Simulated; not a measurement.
# Ga2Ca2N2, PBE: a self-consistent calculation at fixed positions

Program: an electronic-structure code (development build), plane waves with its own PAW datasets. The cell is strained, with displaced atoms. It was generated, and needn't be a real material.

## Input

Lengths are in Å, energies in eV and positions fractional. Keys for the starting density, mixing and convergence are left out.

```yaml
crystal:
  lattice:
    - [3.625018, -0.017371, 0.023838]
    - [-0.017371, 3.534487, -0.034006]
    - [0.050468, -0.071994, 7.655267]
  atoms:
    - { symbol: Ga, position: [0.988612, 0.491885, 0.089024] }
    - { symbol: Ga, position: [0.503233, 0.988534, 0.922828] }
    - { symbol: Ca, position: [0.974541, 0.503339, 0.655903] }
    - { symbol: Ca, position: [0.504505, 0.012661, 0.338228] }
    - { symbol: "N", position: [0.011821, 0.503592, 0.334135] }
    - { symbol: "N", position: [0.496804, 0.001148, 0.669447] }
kpoints:
  mp_grid: { grid: [5, 5, 3], shift: [0.0, 0.0, 0.5] }
magnetization:
  spin_polarized: false
scf:
  occupations: { method: fermi_dirac }
  lower_state_search: "off"
hamiltonian:
  pseudopotentials: { kind: paw }
  xc: pbe
basis:
  ecutwfc: 420
```

## Result

- Free energy: -11971.7930 eV per cell, -1995.2988 eV per atom (its zero depends on the PAW datasets)
- Energy extrapolated to zero smearing: -11971.7705 eV per cell
- Valence electrons: 56
- k-points at the start of the run: 38
- Spin: not polarised

Electrons near each atom are the smooth valence density's integral over a sphere (radii in Å: Ga 1.40, Ca 1.40, N 1.02). The spheres may overlap, only waves up to 11 Å⁻¹ are summed, and the values aren't ionic charges.

| Atom | Electrons |
|---|---|
| Ga 1 | 12.25 |
| Ga 2 | 12.14 |
| Ca 3 | 8.59 |
| Ca 4 | 8.60 |
| N 5 | 4.80 |
| N 6 | 4.75 |

Long-wave Fourier components of the smooth valence density, as its integral over the cell times exp(-iG·r), in electrons:

| h k l | d, Å | Re | Im |
|---|---|---|---|
| 0 0 1 | 7.654 | 6.56 | -0.90 |
| 0 0 2 | 3.827 | 0.49 | -0.89 |
| 1 0 0 | 3.625 | -0.11 | 1.76 |
| 0 1 0 | 3.534 | -0.03 | -0.11 |
| 1 0 1 | 3.292 | -1.16 | -5.49 |
| 1 0 -1 | 3.260 | -0.03 | 6.07 |
| 0 1 -1 | 3.232 | 1.59 | -5.37 |
| 0 1 1 | 3.186 | -0.37 | 6.01 |
| 1 0 2 | 2.649 | 0.56 | -18.1 |
| 0 1 -2 | 2.621 | 1.12 | -17.9 |
| 1 0 -2 | 2.615 | -1.76 | 18.2 |
| 0 1 2 | 2.572 | 0.12 | 18.2 |
| 0 0 3 | 2.551 | 16.0 | 0.30 |
| 1 -1 0 | 2.542 | -31.9 | -0.44 |

This state isn't known to be the ground state.
